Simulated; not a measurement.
# Te2ZnSb, HSE06: a self-consistent calculation at fixed positions

Program: an electronic-structure code (development build), plane waves with its own PAW datasets. The cell is a known structure type with other elements put in, at an estimated volume. It was generated, and needn't be a real material.

## Input

Lengths are in Å, energies in eV and positions fractional. Keys for the starting density, mixing and convergence are left out.

```yaml
crystal:
  lattice:
    - [4.25895, 0.0, 0.0]
    - [-2.129475, 3.688363, 0.0]
    - [-2.129475, 1.229454, 6.954951]
  atoms:
    - { symbol: Te, position: [0.24998, 0.75002, 0.74994] }
    - { symbol: Te, position: [0.75002, 0.24998, 0.25006] }
    - { symbol: Zn, position: [0.5, 0.5, 0.5] }
    - { symbol: Sb, position: [0.0, 0.0, 0.0] }
kpoints:
  mp_grid: { grid: [3, 3, 2], shift: [0, 0, 0] }
magnetization:
  spin_polarized: false
scf:
  occupations: { method: cold, width: 0.2299 }
hamiltonian:
  pseudopotentials: { kind: paw }
  xc: hse06
basis:
  ecutwfc: 420
```

## Result

The hybrid ran on the mesh above. Its free energy and density were then corrected to a 5×5×3 mesh, by adding the change that a PBE run showed between the two meshes.

- Free energy: -23776.7688 eV per cell, -5944.1922 eV per atom (its zero depends on the PAW datasets)
- Valence electrons: 59
- k-points at the start of the run: 8
- Spin: not polarised

Electrons near each atom are the smooth valence density's integral over a sphere (radii in Å: Te 1.40, Zn 1.40, Sb 1.40). The spheres may overlap, only waves up to 11 Å⁻¹ are summed, and the values aren't ionic charges.

| Atom | Electrons |
|---|---|
| Te 1 | 14.09 |
| Te 2 | 14.09 |
| Zn 3 | 10.94 |
| Sb 4 | 12.97 |

Long-wave Fourier components of the smooth valence density, as its integral over the cell times exp(-iG·r), in electrons:

| h k l | d, Å | Re | Im |
|---|---|---|---|
| 0 0 1 | 6.955 | 2.18 | 0.00 |
| 1 0 0 | 3.632 | 0.90 | 0.00 |
| 1 -1 -1 | 3.632 | 0.90 | 0.00 |
| 0 1 0 | 3.632 | 0.90 | 0.00 |
| 0 0 2 | 3.478 | -2.21 | 0.00 |
| 1 0 -1 | 3.477 | -2.21 | 0.00 |
| 1 -1 0 | 3.477 | -2.19 | 0.00 |
| 0 1 1 | 3.477 | -2.21 | 0.00 |
| 0 1 -1 | 3.012 | 36.1 | 0.00 |
| 1 0 1 | 3.012 | 36.1 | 0.00 |
| 1 -1 -2 | 3.012 | 36.1 | 0.00 |
| 1 0 -2 | 2.764 | 0.18 | 0.00 |
| 1 -1 1 | 2.764 | 0.19 | 0.00 |
| 0 1 2 | 2.764 | 0.18 | 0.00 |

This state isn't known to be the ground state.
